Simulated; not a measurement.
# NaYbSe2, r2SCAN: a self-consistent calculation at fixed positions

Program: an electronic-structure code (development build), plane waves with its own PAW datasets. The cell is strained, with displaced atoms. It was generated, and needn't be a real material.

## Input

Lengths are in Å, energies in eV and positions fractional. Keys for the starting density, mixing and convergence are left out.

```yaml
crystal:
  lattice:
    - [1.990935, 3.400244, -0.190064]
    - [-2.116118, 3.472518, -0.062084]
    - [-0.176704, -2.539385, 7.032796]
  atoms:
    - { symbol: Na, position: [0.009283, 0.988059, 0.007088] }
    - { symbol: Yb, position: [0.507104, 0.503993, 0.515068] }
    - { symbol: Se, position: [0.224636, 0.247913, 0.717675] }
    - { symbol: Se, position: [0.752491, 0.744787, 0.271935] }
kpoints:
  mp_grid: { grid: [5, 5, 3], shift: [0.5, 0.0, 0.0] }
magnetization:
  spin_polarized: false
scf:
  occupations: { method: gaussian, width: 0.0853 }
  lower_state_search: standard
hamiltonian:
  pseudopotentials: { kind: paw }
  xc: r2scan
basis:
  ecutwfc: 500
```

## Result

- Free energy: -26257.2585 eV per cell, -6564.3146 eV per atom (its zero depends on the PAW datasets)
- Energy extrapolated to zero smearing: -26257.2482 eV per cell
- Valence electrons: 65
- k-points at the start of the run: 38
- Spin: not polarised

Electrons near each atom are the smooth valence density's integral over a sphere (radii in Å: Na 1.40, Yb 1.40, Se 1.40). The spheres may overlap, only waves up to 11 Å⁻¹ are summed, and the values aren't ionic charges.

| Atom | Electrons |
|---|---|
| Na 1 | 8.26 |
| Yb 2 | 22.06 |
| Se 3 | 15.23 |
| Se 4 | 15.11 |

Long-wave Fourier components of the smooth valence density, as the integral over the cell of the density times exp(-iG·r), in electrons:

| h k l | d, Å | Re | Im |
|---|---|---|---|
| 0 0 1 | 6.924 | -18.5 | 1.51 |
| 0 1 0 | 3.539 | -11.1 | 0.95 |
| 0 0 2 | 3.462 | 1.90 | -5.44 |
| 1 1 -1 | 3.423 | -8.40 | 0.15 |
| 1 0 -1 | 3.376 | 0.91 | -0.15 |
| 0 1 -1 | 3.366 | 1.16 | 2.28 |
| 1 0 0 | 3.362 | -8.39 | 0.51 |
| 1 1 0 | 3.186 | 1.15 | -3.23 |
| 0 1 1 | 2.972 | 44.3 | -0.56 |
| 1 1 -2 | 2.963 | 43.7 | 3.26 |
| 1 0 -2 | 2.787 | -3.82 | -2.01 |
| 1 0 1 | 2.764 | 41.6 | -0.72 |
| 0 1 -2 | 2.689 | -1.84 | -1.75 |
| 1 1 1 | 2.553 | -3.58 | 2.86 |

This state isn't known to be the ground state.
